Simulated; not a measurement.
# SBi, RPBE: a self-consistent calculation at fixed positions

Program: an electronic-structure code (development build), plane waves with its own PAW datasets. The cell is a known structure type with other elements put in, at an estimated volume. It was generated, and needn't be a real material.

## Input

Lengths are in Å, energies in eV and positions fractional. Keys for the starting density, mixing and convergence are left out.

```yaml
crystal:
  lattice:
    - [0.0, 2.871417, 2.871417]
    - [2.871417, 0.0, 2.871417]
    - [2.871417, 2.871417, 0.0]
  atoms:
    - { symbol: S, position: [0.5, 0.5, 0.5] }
    - { symbol: Bi, position: [0.0, 0.0, 0.0] }
kpoints:
  mp_grid: { grid: [5, 5, 5], shift: [0.0, 0.0, 0.0] }
magnetization:
  spin_polarized: false
scf:
  occupations: { method: methfessel_paxton, width: 0.1183 }
  lower_state_search: "off"
hamiltonian:
  pseudopotentials: { kind: paw }
  xc: rpbe
basis:
  ecutwfc: 420
```

## Result

- Free energy: -13317.4297 eV per cell, -6658.7148 eV per atom (its zero depends on the PAW datasets)
- Energy extrapolated to zero smearing: -13317.4282 eV per cell
- Valence electrons: 21
- k-points at the start of the run: 10
- Spin: not polarised

Electrons near each atom are the smooth valence density's integral over a sphere (radii in Å: S 1.32, Bi 1.40). The spheres may overlap, only waves up to 11 Å⁻¹ are summed, and the values aren't ionic charges.

| Atom | Electrons |
|---|---|
| S 1 | 5.29 |
| Bi 2 | 12.72 |

Long-wave Fourier components of the smooth valence density, as its integral over the cell times exp(-iG·r), in electrons:

| h k l | d, Å | Re | Im |
|---|---|---|---|
| 0 0 1 | 3.316 | 5.61 | 0.00 |
| 0 1 0 | 3.316 | 5.61 | 0.00 |
| 1 0 0 | 3.316 | 5.61 | 0.00 |
| 1 1 1 | 3.316 | 5.61 | 0.00 |
| 0 1 1 | 2.871 | 9.92 | 0.00 |
| 1 0 1 | 2.871 | 9.92 | 0.00 |
| 1 1 0 | 2.871 | 9.92 | 0.00 |
| 0 1 -1 | 2.030 | 5.37 | 0.00 |
| 1 0 -1 | 2.030 | 5.37 | 0.00 |
| 1 1 2 | 2.030 | 5.37 | 0.00 |
| 1 2 1 | 2.030 | 5.37 | 0.00 |
| 1 -1 0 | 2.030 | 5.37 | 0.00 |
| 2 1 1 | 2.030 | 5.37 | 0.00 |
| 0 1 2 | 1.732 | 2.97 | 0.00 |

This state isn't known to be the ground state.
